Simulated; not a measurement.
# S4BeNb2, PBE with spin-orbit coupling: a self-consistent calculation at fixed positions

Program: an electronic-structure code (development build), plane waves with its own PAW datasets. The cell is a known structure type with other elements put in, then strained and with its atoms displaced. It was generated, and needn't be a real material.

## Input

Lengths are in Å, energies in eV and positions fractional. Keys for the starting density, mixing and convergence are left out.

```yaml
crystal:
  lattice:
    - [-0.0027, 3.230708, -0.00231]
    - [3.726801, -1.622083, 5.10452]
    - [2.838267, 0.001288, -5.094572]
  atoms:
    - { symbol: S, position: [0.589533, 0.271155, 0.996354] }
    - { symbol: S, position: [0.269569, 0.687655, 0.973537] }
    - { symbol: Be, position: [0.050069, 0.060138, 0.021287] }
    - { symbol: S, position: [0.921074, 0.785151, 0.508088] }
    - { symbol: S, position: [0.213964, 0.214213, 0.465368] }
    - { symbol: Nb, position: [0.252352, 0.540371, 0.29424], spin: 1, spin_axis: [0.48668, 0.00022, -0.87358] }
    - { symbol: Nb, position: [0.69581, 0.495435, 0.688147], spin: 1, spin_axis: [0.48668, 0.00022, -0.87358] }
kpoints:
  mp_grid: { grid: [6, 3, 4], shift: [0.0, 0.0, 0.0] }
magnetization:
  noncollinear: true
  spin_orbit: true
scf:
  occupations: { method: methfessel_paxton, width: 0.1192 }
hamiltonian:
  pseudopotentials: { kind: paw_fr }
  xc: pbe
basis:
  ecutwfc: 420
```

## Result

- Free energy: -12809.7659 eV per cell, -1829.9666 eV per atom (its zero depends on the PAW datasets)
- Energy extrapolated to zero smearing: -12809.7653 eV per cell
- Valence electrons: 52
- k-points at the start of the run: 72
- Spin: spinor wavefunctions, with every site's spin moment under 0.01 μB

Electrons near each atom are the smooth valence density's integral over a sphere (radii in Å: S 1.32, Be 1.31, Nb 1.40). The spheres may overlap, only waves up to 11 Å⁻¹ are summed, and the values aren't ionic charges.

| Atom | Electrons |
|---|---|
| S 1 | 5.68 |
| S 2 | 5.80 |
| Be 3 | 1.91 |
| S 4 | 5.85 |
| S 5 | 5.80 |
| Nb 6 | 12.05 |
| Nb 7 | 12.21 |

Long-wave Fourier components of the smooth valence density, as its integral over the cell times exp(-iG·r), in electrons:

| h k l | d, Å | Re | Im |
|---|---|---|---|
| 0 1 0 | 5.738 | -20.1 | 1.57 |
| 0 0 1 | 5.296 | -5.52 | -0.43 |
| 0 1 -1 | 5.098 | 2.53 | -0.98 |
| 0 1 1 | 3.269 | 3.37 | -1.35 |
| 0 2 -1 | 3.131 | -0.05 | -1.48 |
| 1 -1 0 | 3.112 | 2.04 | -3.12 |
| 1 0 0 | 3.108 | -1.72 | -3.30 |
| 0 1 -2 | 2.913 | 10.7 | -2.46 |
| 0 2 0 | 2.869 | 3.86 | -4.28 |
| 1 -1 1 | 2.826 | 4.63 | 3.77 |
| 1 0 -1 | 2.825 | 8.22 | 1.40 |
| 0 0 2 | 2.648 | -0.86 | 0.35 |
| 1 -1 -1 | 2.559 | -15.7 | -1.04 |
| 1 0 1 | 2.557 | -13.3 | -2.38 |

This state isn't known to be the ground state.
